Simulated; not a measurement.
# Na2Zn2As2, HSE06: a self-consistent calculation at fixed positions

Program: an electronic-structure code (development build), plane waves with its own PAW datasets. The cell is a known structure type with other elements put in, then strained and with its atoms displaced. It was generated, and needn't be a real material.

## Input

Lengths are in Å, energies in eV and positions fractional. Keys for the starting density, mixing and convergence are left out.

```yaml
crystal:
  lattice:
    - [3.949795, 0.007444, 0.002513]
    - [-1.968451, 3.4419, 0.008216]
    - [0.00608, 0.026462, 9.512687]
  atoms:
    - { symbol: Na, position: [0.014685, 0.008055, 0.982481] }
    - { symbol: Na, position: [0.98768, 0.989045, 0.480895] }
    - { symbol: Zn, position: [0.317913, 0.632846, 0.744567] }
    - { symbol: Zn, position: [0.683526, 0.325613, 0.252062] }
    - { symbol: As, position: [0.329593, 0.702337, 0.245622] }
    - { symbol: As, position: [0.689628, 0.31958, 0.721811] }
kpoints:
  mp_grid: { grid: [3, 3, 1], shift: [0, 0, 0] }
magnetization:
  spin_polarized: false
scf:
  occupations: { method: methfessel_paxton, width: 0.0236 }
hamiltonian:
  pseudopotentials: { kind: paw }
  xc: hse06
basis:
  ecutwfc: 420
```

## Result

The hybrid ran on the mesh above. Its free energy and density were then corrected to a 5×5×2 mesh, by adding the change that a PBE run showed between the two meshes.

- Free energy: -19327.5481 eV per cell, -3221.2580 eV per atom (its zero depends on the PAW datasets)
- Valence electrons: 72
- k-points at the start of the run: 5
- Spin: not polarised

Electrons near each atom are the smooth valence density's integral over a sphere (radii in Å: Na 1.40, Zn 1.40, As 1.40). The spheres may overlap, only waves up to 11 Å⁻¹ are summed, and the values aren't ionic charges.

| Atom | Electrons |
|---|---|
| Na 1 | 8.18 |
| Na 2 | 8.24 |
| Zn 3 | 11.67 |
| Zn 4 | 11.72 |
| As 5 | 14.46 |
| As 6 | 14.40 |

Long-wave Fourier components of the smooth valence density, as the integral over the cell of the density times exp(-iG·r), in electrons:

| h k l | d, Å | Re | Im |
|---|---|---|---|
| 0 0 1 | 9.513 | -2.69 | -0.32 |
| 0 0 2 | 4.756 | -30.2 | -2.04 |
| 0 1 0 | 3.446 | -4.13 | -0.62 |
| 1 0 0 | 3.432 | -2.82 | 0.50 |
| 1 -1 0 | 3.421 | -10.4 | 0.89 |
| 0 1 1 | 3.245 | 6.47 | -2.20 |
| 0 1 -1 | 3.234 | -4.50 | 4.27 |
| 1 0 1 | 3.233 | -2.25 | -1.89 |
| 1 0 -1 | 3.225 | 3.68 | -4.07 |
| 1 -1 -1 | 3.221 | 0.87 | -1.15 |
| 1 -1 1 | 3.218 | 1.65 | 3.21 |
| 0 0 3 | 3.171 | 5.70 | 1.24 |
| 0 1 2 | 2.798 | 26.4 | 5.10 |
| 1 0 2 | 2.788 | 29.0 | 4.48 |

This state isn't known to be the ground state.
